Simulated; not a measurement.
# Ce5B2, PBE: a self-consistent calculation at fixed positions

Program: an electronic-structure code (development build), plane waves with its own PAW datasets. The cell is a crystal's, with a point defect. It was generated, and needn't be a real material.

## Input

Lengths are in Å, energies in eV and positions fractional. Keys for the starting density, mixing and convergence are left out.

```yaml
crystal:
  lattice:
    - [5.348514, -0.021485, -5.261061]
    - [-0.02804, 5.222176, -0.006555]
    - [5.338258, -0.034595, 5.250805]
  atoms:
    - { symbol: Ce, position: [0.233363, 0.507481, 0.73709] }
    - { symbol: Ce, position: [0.002518, 0.991864, 0.532676] }
    - { symbol: Ce, position: [0.489403, 0.99431, 0.992153] }
    - { symbol: Ce, position: [0.262978, 0.545786, 0.251697] }
    - { symbol: Ce, position: [0.74808, 0.5012, 0.743876] }
    - { symbol: B, position: [0.005044, 0.003468, 0.011839] }
    - { symbol: B, position: [0.492798, 0.035262, 0.497534] }
kpoints:
  mp_grid: { grid: [3, 4, 3], shift: [0.5, 0.5, 0.5] }
magnetization:
  spin_polarized: false
scf:
  occupations: { method: fermi_dirac }
  lower_state_search: "off"
hamiltonian:
  pseudopotentials: { kind: paw }
  xc: pbe
basis:
  ecutwfc: 420
```

## Result

- Free energy: -33179.3181 eV per cell, -4739.9026 eV per atom (its zero depends on the PAW datasets)
- Energy extrapolated to zero smearing: -33178.5309 eV per cell
- Valence electrons: 66
- k-points at the start of the run: 18
- Spin: not polarised

Electrons near each atom are the smooth valence density's integral over a sphere (radii in Å: Ce 1.40, B 1.15). The spheres may overlap, only waves up to 11 Å⁻¹ are summed, and the values aren't ionic charges.

| Atom | Electrons |
|---|---|
| Ce 1 | 9.29 |
| Ce 2 | 9.28 |
| Ce 3 | 9.25 |
| Ce 4 | 9.24 |
| Ce 5 | 9.26 |
| B 6 | 1.98 |
| B 7 | 1.98 |

Long-wave Fourier components of the smooth valence density, as its integral over the cell times exp(-iG·r), in electrons:

| h k l | d, Å | Re | Im |
|---|---|---|---|
| 1 0 0 | 7.501 | 0.16 | -11.0 |
| 0 0 1 | 7.487 | -1.14 | 12.4 |
| 1 0 1 | 5.343 | -20.5 | 2.74 |
| 1 0 -1 | 5.256 | -3.61 | -2.60 |
| 0 1 0 | 5.222 | -3.39 | 3.02 |
| 0 1 -1 | 4.302 | -0.42 | 6.06 |
| 1 -1 0 | 4.297 | -2.43 | 5.64 |
| 1 1 0 | 4.274 | 2.30 | 6.37 |
| 0 1 1 | 4.265 | 2.67 | -5.47 |
| 1 -1 1 | 3.755 | -2.33 | 1.69 |
| 2 0 0 | 3.751 | -2.43 | 0.29 |
| 0 0 2 | 3.743 | -3.11 | -3.48 |
| 1 1 1 | 3.715 | -2.80 | -3.31 |
| 1 1 -1 | 3.709 | -13.9 | 0.09 |

This state isn't known to be the ground state.
